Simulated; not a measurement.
# Be9F18, r2SCAN: a self-consistent calculation at fixed positions

Program: an electronic-structure code (development build), plane waves with its own PAW datasets. The cell is a slab in vacuum. It was generated, and needn't be a real material.

## Input

Lengths are in Å, energies in eV and positions fractional. Keys for the starting density, mixing and convergence are left out.

```yaml
crystal:
  lattice:
    - [7.340842, 0.0, 0.0]
    - [-2.424691, 7.048424, 0.0]
    - [0.0, 0.0, 17.219705]
  atoms:
    - { symbol: Be, position: [0.550892, 0.481429, 0.015758] }
    - { symbol: Be, position: [0.933989, 0.06677, 0.14959] }
    - { symbol: Be, position: [0.353624, 0.652524, 0.27403] }
    - { symbol: Be, position: [0.070915, 0.399024, 0.035683] }
    - { symbol: Be, position: [0.508496, 0.994434, 0.169064] }
    - { symbol: Be, position: [0.917084, 0.606811, 0.303057] }
    - { symbol: Be, position: [0.891731, 0.630648, 0.126061] }
    - { symbol: Be, position: [0.294831, 0.207571, 0.251484] }
    - { symbol: Be, position: [0.709214, 0.818104, 0.390844] }
    - { symbol: F, position: [0.462979, 0.971699, 0.068863] }
    - { symbol: F, position: [0.856786, 0.56734, 0.217209] }
    - { symbol: F, position: [0.276422, 0.157793, 0.332829] }
    - { symbol: F, position: [0.66581, 0.519226, 0.075399] }
    - { symbol: F, position: [0.075824, 0.125924, 0.218591] }
    - { symbol: F, position: [0.503931, 0.73039, 0.349527] }
    - { symbol: F, position: [0.334053, 0.479329, 0.036221] }
    - { symbol: F, position: [0.726196, 0.049063, 0.171825] }
    - { symbol: F, position: [0.154267, 0.65059, 0.308007] }
    - { symbol: F, position: [0.02686, 0.552945, 0.070291] }
    - { symbol: F, position: [0.43425, 0.132409, 0.204219] }
    - { symbol: F, position: [0.841778, 0.743065, 0.338491] }
    - { symbol: F, position: [0.930491, 0.858778, 0.114779] }
    - { symbol: F, position: [0.348871, 0.45715, 0.242662] }
    - { symbol: F, position: [0.756552, 0.037527, 0.378378] }
    - { symbol: F, position: [0.031127, 0.212799, 0.083195] }
    - { symbol: F, position: [0.434757, 0.804663, 0.212486] }
    - { symbol: F, position: [0.828426, 0.401378, 0.331771] }
kpoints:
  mp_grid: { grid: [3, 3, 1], shift: [0.0, 0.0, 0.0] }
magnetization:
  spin_polarized: false
scf:
  occupations: { method: fermi_dirac }
  lower_state_search: "off"
hamiltonian:
  pseudopotentials: { kind: paw }
  xc: r2scan
basis:
  ecutwfc: 500
```

## Result

- Free energy: -15442.0749 eV per cell, -571.9287 eV per atom (its zero depends on the PAW datasets)
- Energy extrapolated to zero smearing: -15441.9678 eV per cell
- Valence electrons: 144
- k-points at the start of the run: 5
- Spin: not polarised

Electrons near each atom are the smooth valence density's integral over a sphere (radii in Å: Be 1.31, F 0.96). The spheres may overlap, only waves up to 11 Å⁻¹ are summed, and the values aren't ionic charges.

| Atom | Electrons |
|---|---|
| Be 1 | 4.61 |
| Be 2 | 5.18 |
| Be 3 | 5.22 |
| Be 4 | 4.29 |
| Be 5 | 5.89 |
| Be 6 | 6.01 |
| Be 7 | 3.66 |
| Be 8 | 5.23 |
| Be 9 | 4.06 |
| F 10 | 6.70 |
| F 11 | 6.82 |
| F 12 | 6.78 |
| F 13 | 6.87 |
| F 14 | 6.83 |
| F 15 | 6.81 |
| F 16 | 6.74 |
| F 17 | 6.87 |
| F 18 | 6.82 |
| F 19 | 6.86 |
| F 20 | 6.88 |
| F 21 | 6.88 |
| F 22 | 6.80 |
| F 23 | 6.81 |
| F 24 | 6.70 |
| F 25 | 6.83 |
| F 26 | 6.87 |
| F 27 | 6.71 |

Long-wave Fourier components of the smooth valence density, as its integral over the cell times exp(-iG·r), in electrons:

| h k l | d, Å | Re | Im |
|---|---|---|---|
| 0 0 1 | 17.220 | 28.8 | -106 |
| 0 0 2 | 8.610 | -31.7 | -16.6 |
| 0 1 0 | 7.048 | -3.14 | 6.39 |
| 1 0 0 | 6.942 | 2.15 | 3.68 |
| 0 1 1 | 6.523 | -0.65 | -6.98 |
| 0 1 -1 | 6.523 | -11.7 | -2.91 |
| 1 0 1 | 6.438 | 4.50 | -7.63 |
| 1 0 -1 | 6.438 | -0.67 | -3.99 |
| 1 -1 0 | 6.021 | 2.00 | 8.51 |
| 0 0 3 | 5.740 | 19.3 | -13.2 |
| 1 -1 1 | 5.684 | 4.31 | -0.16 |
| 1 -1 -1 | 5.684 | -2.67 | 1.36 |
| 0 1 2 | 5.454 | -13.8 | -6.78 |
| 0 1 -2 | 5.454 | 1.05 | 1.98 |

This state isn't known to be the ground state.
